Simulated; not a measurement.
# Cu3TiS4, a composed functional: a self-consistent calculation at fixed positions

Program: an electronic-structure code (development build), plane waves with its own PAW datasets. The cell is a known structure type with other elements put in, then strained and with its atoms displaced. It was generated, and needn't be a real material.

## Input

Lengths are in Å, energies in eV and positions fractional. Keys for the starting density, mixing and convergence are left out.

```yaml
crystal:
  lattice:
    - [5.407632, -0.081357, 0.114011]
    - [-0.081357, 5.409513, 0.04376]
    - [0.114011, 0.04376, 5.482706]
  atoms:
    - { symbol: Cu, position: [0.49991, 0.000337, 0.001505] }
    - { symbol: Cu, position: [0.988997, 0.508074, 0.997877] }
    - { symbol: Cu, position: [0.000114, 0.997689, 0.504439] }
    - { symbol: Ti, position: [0.001996, 0.998652, 0.997446] }
    - { symbol: S, position: [0.239652, 0.240336, 0.231502] }
    - { symbol: S, position: [0.231113, 0.761342, 0.757678] }
    - { symbol: S, position: [0.762965, 0.768304, 0.23831] }
    - { symbol: S, position: [0.759255, 0.238893, 0.753377] }
kpoints:
  mp_grid: { grid: [2, 2, 2], shift: [0, 0, 0] }
magnetization:
  spin_polarized: false
scf:
  occupations: { method: fermi_dirac }
hamiltonian:
  pseudopotentials: { kind: paw }
  xc: { exchange: pbe, correlation: pbe, exx: { coeff: 0.075 } }
basis:
  ecutwfc: 420
```

## Result

The hybrid ran on the mesh above. Its free energy and density were then corrected to a 4×4×4 mesh, by adding the change that a PBE run showed between the two meshes.

- Free energy: -25988.3896 eV per cell, -3248.5487 eV per atom (its zero depends on the PAW datasets)
- Valence electrons: 93
- k-points at the start of the run: 8
- Spin: not polarised

Electrons near each atom are the smooth valence density's integral over a sphere (radii in Å: Cu 1.40, Ti 1.40, S 1.32). The spheres may overlap, only waves up to 11 Å⁻¹ are summed, and the values aren't ionic charges.

| Atom | Electrons |
|---|---|
| Cu 1 | 18.81 |
| Cu 2 | 18.82 |
| Cu 3 | 18.83 |
| Ti 4 | 11.70 |
| S 5 | 5.45 |
| S 6 | 5.50 |
| S 7 | 5.54 |
| S 8 | 5.43 |

Long-wave Fourier components of the smooth valence density, as its integral over the cell times exp(-iG·r), in electrons:

| h k l | d, Å | Re | Im |
|---|---|---|---|
| 0 0 1 | 5.479 | 28.5 | 0.76 |
| 0 1 0 | 5.407 | 28.7 | 1.14 |
| 1 0 0 | 5.402 | 28.7 | 1.06 |
| 1 0 1 | 3.930 | -7.26 | 1.82 |
| 0 1 1 | 3.882 | -7.20 | 0.67 |
| 1 -1 0 | 3.881 | -7.07 | -2.49 |
| 0 1 -1 | 3.816 | -7.16 | 0.48 |
| 1 0 -1 | 3.768 | -7.21 | -0.30 |
| 1 1 0 | 3.764 | -7.17 | 0.40 |
| 1 -1 1 | 3.195 | -36.3 | -12.8 |
| 1 1 1 | 3.164 | -37.3 | 11.3 |
| 1 -1 -1 | 3.140 | -36.8 | 8.91 |
| 1 1 -1 | 3.045 | -36.9 | -11.5 |
| 0 0 2 | 2.739 | 39.9 | -0.97 |

This state isn't known to be the ground state.
